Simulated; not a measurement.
# O6PtNa2H6, a composed functional: a self-consistent calculation at fixed positions

Program: an electronic-structure code (development build), plane waves with its own PAW datasets. The cell is strained, with displaced atoms. It was generated, and needn't be a real material.

## Input

Lengths are in Å, energies in eV and positions fractional. Keys for the starting density, mixing and convergence are left out.

```yaml
crystal:
  lattice:
    - [2.95404, 5.009504, 0.022445]
    - [-3.048086, 5.063802, 0.044606]
    - [-0.018072, 0.031568, 4.826214]
  atoms:
    - { symbol: O, position: [0.295002, 0.729067, 0.259891] }
    - { symbol: O, position: [0.976209, 0.284804, 0.245737] }
    - { symbol: O, position: [0.730077, 0.98705, 0.236068] }
    - { symbol: O, position: [0.708814, 0.262386, 0.733807] }
    - { symbol: O, position: [0.032593, 0.693529, 0.74771] }
    - { symbol: O, position: [0.255343, 0.015924, 0.772746] }
    - { symbol: Pt, position: [0.006441, 0.980539, 0.000734] }
    - { symbol: Na, position: [0.314594, 0.340638, 0.983495] }
    - { symbol: Na, position: [0.669548, 0.661131, 0.99172] }
    - { symbol: H, position: [0.335398, 0.806384, 0.420682] }
    - { symbol: H, position: [0.844142, 0.345744, 0.398138] }
    - { symbol: H, position: [0.824244, 0.832565, 0.398448] }
    - { symbol: H, position: [0.662568, 0.191982, 0.596018] }
    - { symbol: H, position: [0.154149, 0.655274, 0.590321] }
    - { symbol: H, position: [0.197623, 0.156927, 0.592496] }
kpoints:
  mp_grid: { grid: [4, 4, 4], shift: [0.0, 0.5, 0.5] }
magnetization:
  spin_polarized: false
scf:
  occupations: { method: fermi_dirac, width: 0.1283 }
  lower_state_search: "off"
hamiltonian:
  pseudopotentials: { kind: paw }
  xc: { exchange: r2scan, correlation: pbe }
basis:
  ecutwfc: 500
```

## Result

- Free energy: -19020.1213 eV per cell, -1268.0081 eV per atom (its zero depends on the PAW datasets)
- Energy extrapolated to zero smearing: -19020.1212 eV per cell
- Valence electrons: 78
- k-points at the start of the run: 32
- Spin: not polarised

Electrons near each atom are the smooth valence density's integral over a sphere (radii in Å: O 0.95, Pt 1.40, Na 1.40, H 0.66). The spheres may overlap, only waves up to 11 Å⁻¹ are summed, and the values aren't ionic charges.

| Atom | Electrons |
|---|---|
| O 1 | 5.84 |
| O 2 | 5.82 |
| O 3 | 5.79 |
| O 4 | 5.90 |
| O 5 | 5.86 |
| O 6 | 5.83 |
| Pt 7 | 17.38 |
| Na 8 | 8.37 |
| Na 9 | 8.31 |
| H 10 | 1.00 |
| H 11 | 0.98 |
| H 12 | 0.75 |
| H 13 | 1.27 |
| H 14 | 1.01 |
| H 15 | 0.72 |

Long-wave Fourier components of the smooth valence density, as its integral over the cell times exp(-iG·r), in electrons:

| h k l | d, Å | Re | Im |
|---|---|---|---|
| 0 1 0 | 5.197 | 13.5 | 1.48 |
| 1 0 0 | 5.114 | 15.5 | -1.25 |
| 1 1 0 | 5.036 | 14.8 | 0.91 |
| 0 0 1 | 4.826 | 26.7 | 1.09 |
| 0 1 1 | 3.560 | 7.48 | 0.43 |
| 0 1 -1 | 3.514 | 3.06 | 2.47 |
| 1 0 1 | 3.511 | 8.52 | -1.24 |
| 1 0 -1 | 3.509 | 2.53 | -1.02 |
| 1 1 1 | 3.507 | 0.45 | -0.60 |
| 1 1 -1 | 3.462 | 5.63 | 0.78 |
| 1 -1 0 | 3.001 | 10.3 | -0.36 |
| 1 2 0 | 2.953 | 12.4 | 1.67 |
| 2 1 0 | 2.907 | 10.6 | 1.08 |
| 0 2 0 | 2.599 | -4.48 | 0.83 |

This state isn't known to be the ground state.
